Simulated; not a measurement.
# Cs2PtCl6, PBE: a self-consistent calculation at fixed positions

Program: an electronic-structure code (development build), plane waves with its own PAW datasets. The cell is disordered. It was generated, and needn't be a real material.

## Input

Lengths are in Å, energies in eV and positions fractional. Keys for the starting density, mixing and convergence are left out.

```yaml
crystal:
  lattice:
    - [6.747597, 0.88569, -0.264739]
    - [-0.274399, 7.143832, 0.551501]
    - [-1.252276, 0.994968, 5.767151]
  atoms:
    - { symbol: Cs, position: [0.039375, 0.655854, 0.373688] }
    - { symbol: Cs, position: [0.570816, 0.143337, 0.95367] }
    - { symbol: Pt, position: [0.114181, 0.92689, 0.811322] }
    - { symbol: Cl, position: [0.540611, 0.65813, 0.122888] }
    - { symbol: Cl, position: [0.689475, 0.916283, 0.552912] }
    - { symbol: Cl, position: [0.609219, 0.573059, 0.569038] }
    - { symbol: Cl, position: [0.010774, 0.289436, 0.849317] }
    - { symbol: Cl, position: [0.857415, 0.220605, 0.460546] }
    - { symbol: Cl, position: [0.239973, 0.517608, 0.96753] }
kpoints:
  mp_grid: { grid: [3, 3, 3], shift: [0.0, 0.0, 0.5] }
magnetization:
  spin_polarized: false
scf:
  occupations: { method: fermi_dirac }
  lower_state_search: "off"
hamiltonian:
  pseudopotentials: { kind: paw }
  xc: pbe
basis:
  ecutwfc: 420
```

## Result

- Free energy: -30343.7049 eV per cell, -3371.5228 eV per atom (its zero depends on the PAW datasets)
- Energy extrapolated to zero smearing: -30343.5741 eV per cell
- Valence electrons: 78
- k-points at the start of the run: 14
- Spin: not polarised

Electrons near each atom are the smooth valence density's integral over a sphere (radii in Å: Cs 1.40, Pt 1.40, Cl 1.28). The spheres may overlap, only waves up to 11 Å⁻¹ are summed, and the values aren't ionic charges.

| Atom | Electrons |
|---|---|
| Cs 1 | 6.70 |
| Cs 2 | 6.70 |
| Pt 3 | 16.59 |
| Cl 4 | 6.12 |
| Cl 5 | 6.08 |
| Cl 6 | 6.10 |
| Cl 7 | 6.12 |
| Cl 8 | 6.13 |
| Cl 9 | 6.11 |

Long-wave Fourier components of the smooth valence density, as the integral over the cell of the density times exp(-iG·r), in electrons:

| h k l | d, Å | Re | Im |
|---|---|---|---|
| 0 1 0 | 6.866 | 4.93 | 7.20 |
| 1 0 0 | 6.561 | 9.89 | 0.09 |
| 0 0 1 | 5.608 | 4.28 | 16.3 |
| 1 1 0 | 5.152 | 14.3 | -1.83 |
| 0 1 1 | 5.083 | 4.33 | 10.7 |
| 1 0 -1 | 4.926 | -10.1 | -26.4 |
| 1 -1 0 | 4.419 | 1.26 | 2.31 |
| 1 -1 -1 | 4.268 | -7.66 | -7.78 |
| 0 1 -1 | 3.854 | -0.51 | -15.5 |
| 1 0 1 | 3.812 | 5.53 | -5.49 |
| 1 1 1 | 3.808 | 7.65 | 10.8 |
| 1 1 -1 | 3.780 | -1.66 | -6.98 |
| 0 2 0 | 3.433 | 4.57 | -1.42 |
| 0 2 1 | 3.370 | -11.4 | 10.4 |

This state isn't known to be the ground state.
